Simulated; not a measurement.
# Os4P8As, PBE: a self-consistent calculation at fixed positions

Program: an electronic-structure code (development build), plane waves with its own PAW datasets. The cell is a crystal's, with a point defect. It was generated, and needn't be a real material.

## Input

Lengths are in Å, energies in eV and positions fractional. Keys for the starting density, mixing and convergence are left out.

```yaml
crystal:
  lattice:
    - [5.381747, 0.125571, 0.158299]
    - [0.235849, 5.88402, 2.844794]
    - [0.18112, -0.050467, 5.791657]
  atoms:
    - { symbol: Os, position: [0.98863, 0.987886, 0.004669] }
    - { symbol: Os, position: [0.994005, 0.998986, 0.501337] }
    - { symbol: Os, position: [0.49475, 0.510796, 0.993708] }
    - { symbol: Os, position: [0.487415, 0.504388, 0.490955] }
    - { symbol: P, position: [0.174944, 0.369309, 0.329554] }
    - { symbol: P, position: [0.162043, 0.386699, 0.808865] }
    - { symbol: P, position: [0.835764, 0.635567, 0.180678] }
    - { symbol: P, position: [0.83146, 0.626519, 0.696374] }
    - { symbol: P, position: [0.666295, 0.129311, 0.197683] }
    - { symbol: P, position: [0.669092, 0.120693, 0.686498] }
    - { symbol: P, position: [0.33047, 0.86981, 0.323388] }
    - { symbol: P, position: [0.31722, 0.855928, 0.821315] }
    - { symbol: As, position: [0.572644, 0.876088, 0.071367] }
kpoints:
  mp_grid: { grid: [4, 3, 4], shift: [0.0, 0.5, 0.0] }
magnetization:
  spin_polarized: false
scf:
  occupations: { method: fermi_dirac }
  lower_state_search: "off"
hamiltonian:
  pseudopotentials: { kind: paw }
  xc: pbe
basis:
  ecutwfc: 420
```

## Result

- Free energy: -56433.1413 eV per cell, -4341.0109 eV per atom (its zero depends on the PAW datasets)
- Energy extrapolated to zero smearing: -56433.0515 eV per cell
- Valence electrons: 119
- k-points at the start of the run: 26
- Spin: not polarised

Electrons near each atom are the smooth valence density's integral over a sphere (radii in Å: Os 1.40, P 1.39, As 1.40). The spheres may overlap, only waves up to 11 Å⁻¹ are summed, and the values aren't ionic charges.

| Atom | Electrons |
|---|---|
| Os 1 | 15.46 |
| Os 2 | 15.34 |
| Os 3 | 15.37 |
| Os 4 | 15.32 |
| P 5 | 4.85 |
| P 6 | 4.84 |
| P 7 | 5.62 |
| P 8 | 4.92 |
| P 9 | 5.24 |
| P 10 | 5.26 |
| P 11 | 5.90 |
| P 12 | 5.54 |
| As 13 | 16.30 |

Long-wave Fourier components of the smooth valence density, as its integral over the cell times exp(-iG·r), in electrons:

| h k l | d, Å | Re | Im |
|---|---|---|---|
| 0 1 0 | 5.903 | 9.13 | 12.4 |
| 1 0 0 | 5.369 | -11.3 | 5.41 |
| 0 0 1 | 5.234 | 11.2 | -5.80 |
| 0 1 1 | 5.154 | 11.3 | 5.66 |
| 1 1 0 | 4.072 | 27.9 | -0.68 |
| 1 -1 0 | 3.879 | 33.6 | 13.7 |
| 1 1 1 | 3.868 | -11.2 | 1.18 |
| 1 0 1 | 3.813 | -6.87 | 10.6 |
| 1 0 -1 | 3.686 | -11.1 | 0.84 |
| 1 -1 -1 | 3.585 | -7.63 | 7.59 |
| 0 1 -1 | 3.284 | 3.56 | 12.1 |
| 0 2 1 | 3.224 | 4.34 | 9.81 |
| 0 2 0 | 2.952 | 34.9 | 9.65 |
| 0 1 2 | 2.892 | 9.73 | -2.13 |

This state isn't known to be the ground state.
